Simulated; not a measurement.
# Ga4Na, PBE: a self-consistent calculation at fixed positions

Program: an electronic-structure code (development build), plane waves with its own PAW datasets. The cell is strained, with displaced atoms. It was generated, and needn't be a real material.

## Input

Lengths are in Å, energies in eV and positions fractional. Keys for the starting density, mixing and convergence are left out.

```yaml
crystal:
  lattice:
    - [-0.129068, 4.214842, -0.01972]
    - [4.400961, -0.129068, 0.077528]
    - [2.033231, 2.069014, -5.609118]
  atoms:
    - { symbol: Ga, position: [0.323305, 0.353813, 0.248911] }
    - { symbol: Ga, position: [0.594812, 0.662688, 0.728686] }
    - { symbol: Na, position: [0.973998, 0.012596, 0.950436] }
    - { symbol: Ga, position: [0.76278, 0.280844, 0.472321] }
    - { symbol: Ga, position: [0.211604, 0.745279, 0.506332] }
kpoints:
  mp_grid: { grid: [5, 4, 3], shift: [0.5, 0.0, 0.5] }
magnetization:
  spin_polarized: false
scf:
  occupations: { method: fermi_dirac }
  lower_state_search: "off"
hamiltonian:
  pseudopotentials: { kind: paw }
  xc: pbe
basis:
  ecutwfc: 420
```

## Result

- Free energy: -16618.5086 eV per cell, -3323.7017 eV per atom (its zero depends on the PAW datasets)
- Energy extrapolated to zero smearing: -16618.4807 eV per cell
- Valence electrons: 61
- k-points at the start of the run: 31
- Spin: not polarised

Electrons near each atom are the smooth valence density's integral over a sphere (radii in Å: Ga 1.40, Na 1.40). The spheres may overlap, only waves up to 11 Å⁻¹ are summed, and the values aren't ionic charges.

| Atom | Electrons |
|---|---|
| Ga 1 | 12.10 |
| Ga 2 | 12.10 |
| Na 3 | 8.21 |
| Ga 4 | 12.15 |
| Ga 5 | 12.14 |

Long-wave Fourier components of the smooth valence density, as its integral over the cell times exp(-iG·r), in electrons:

| h k l | d, Å | Re | Im |
|---|---|---|---|
| 0 0 1 | 5.635 | -16.7 | 0.82 |
| 0 1 0 | 4.143 | -6.84 | 0.23 |
| 0 1 1 | 4.045 | -9.20 | 1.39 |
| 1 0 1 | 3.953 | -8.56 | -1.55 |
| 1 0 0 | 3.933 | -2.68 | -2.01 |
| 1 -1 0 | 3.134 | 5.77 | 4.24 |
| 1 1 1 | 2.953 | 5.29 | 6.19 |
| 0 1 -1 | 2.906 | 25.1 | -4.93 |
| 0 0 2 | 2.818 | 4.99 | 3.63 |
| 1 0 2 | 2.814 | 15.7 | 9.47 |
| 0 1 2 | 2.806 | 18.9 | 4.47 |
| 1 0 -1 | 2.792 | 15.3 | 1.59 |
| 1 -1 1 | 2.776 | 19.4 | 6.16 |
| 1 -1 -1 | 2.704 | 24.0 | 1.36 |

This state isn't known to be the ground state.
